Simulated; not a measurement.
# Na2Au2O4, r2SCAN: a self-consistent calculation at fixed positions

Program: an electronic-structure code (development build), plane waves with its own PAW datasets. The cell is strained, with displaced atoms. It was generated, and needn't be a real material.

## Input

Lengths are in Å, energies in eV and positions fractional. Keys for the starting density, mixing and convergence are left out.

```yaml
crystal:
  lattice:
    - [3.924124, 0.003027, 0.003761]
    - [1.957643, -5.730282, 0.022353]
    - [-0.005489, 0.020467, -5.694178]
  atoms:
    - { symbol: Na, position: [0.317517, 0.382026, 0.757033] }
    - { symbol: Na, position: [0.701572, 0.649553, 0.254969] }
    - { symbol: Au, position: [0.010087, 0.026236, 0.766675] }
    - { symbol: Au, position: [0.034547, 0.96242, 0.215852] }
    - { symbol: O, position: [0.138047, 0.733978, 0.007713] }
    - { symbol: O, position: [0.903185, 0.251003, 0.472875] }
    - { symbol: O, position: [0.87649, 0.251587, 0.032783] }
    - { symbol: O, position: [0.134022, 0.787942, 0.506984] }
kpoints:
  mp_grid: { grid: [5, 3, 3], shift: [0.5, 0.0, 0.5] }
magnetization:
  spin_polarized: false
scf:
  occupations: { method: fermi_dirac, width: 0.1148 }
  lower_state_search: "off"
hamiltonian:
  pseudopotentials: { kind: paw }
  xc: r2scan
basis:
  ecutwfc: 500
```

## Result

- Free energy: -31571.4137 eV per cell, -3946.4267 eV per atom (its zero depends on the PAW datasets)
- Energy extrapolated to zero smearing: -31571.3864 eV per cell
- Valence electrons: 80
- k-points at the start of the run: 23
- Spin: not polarised

Electrons near each atom are the smooth valence density's integral over a sphere (radii in Å: Na 1.40, Au 1.40, O 0.95). The spheres may overlap, only waves up to 11 Å⁻¹ are summed, and the values aren't ionic charges.

| Atom | Electrons |
|---|---|
| Na 1 | 8.25 |
| Na 2 | 8.36 |
| Au 3 | 18.15 |
| Au 4 | 18.77 |
| O 5 | 5.80 |
| O 6 | 5.52 |
| O 7 | 5.68 |
| O 8 | 5.68 |

Long-wave Fourier components of the smooth valence density, as the integral over the cell of the density times exp(-iG·r), in electrons:

| h k l | d, Å | Re | Im |
|---|---|---|---|
| 0 1 0 | 5.732 | 21.9 | 1.93 |
| 0 0 1 | 5.694 | 5.19 | -1.85 |
| 0 1 -1 | 4.054 | -12.0 | 0.72 |
| 0 1 1 | 4.025 | 17.1 | -0.29 |
| 1 0 0 | 3.714 | 35.6 | -4.65 |
| 1 1 0 | 3.711 | 34.2 | -3.49 |
| 1 1 -1 | 3.115 | 13.7 | 1.02 |
| 1 0 1 | 3.112 | 15.0 | -2.15 |
| 1 0 -1 | 3.110 | -8.79 | 0.92 |
| 1 1 1 | 3.103 | -6.64 | 2.63 |
| 0 2 0 | 2.866 | 2.19 | 3.03 |
| 0 0 2 | 2.847 | -17.2 | -2.41 |
| 1 -1 0 | 2.740 | 20.9 | -2.58 |
| 1 2 0 | 2.736 | 21.2 | -3.12 |

This state isn't known to be the ground state.
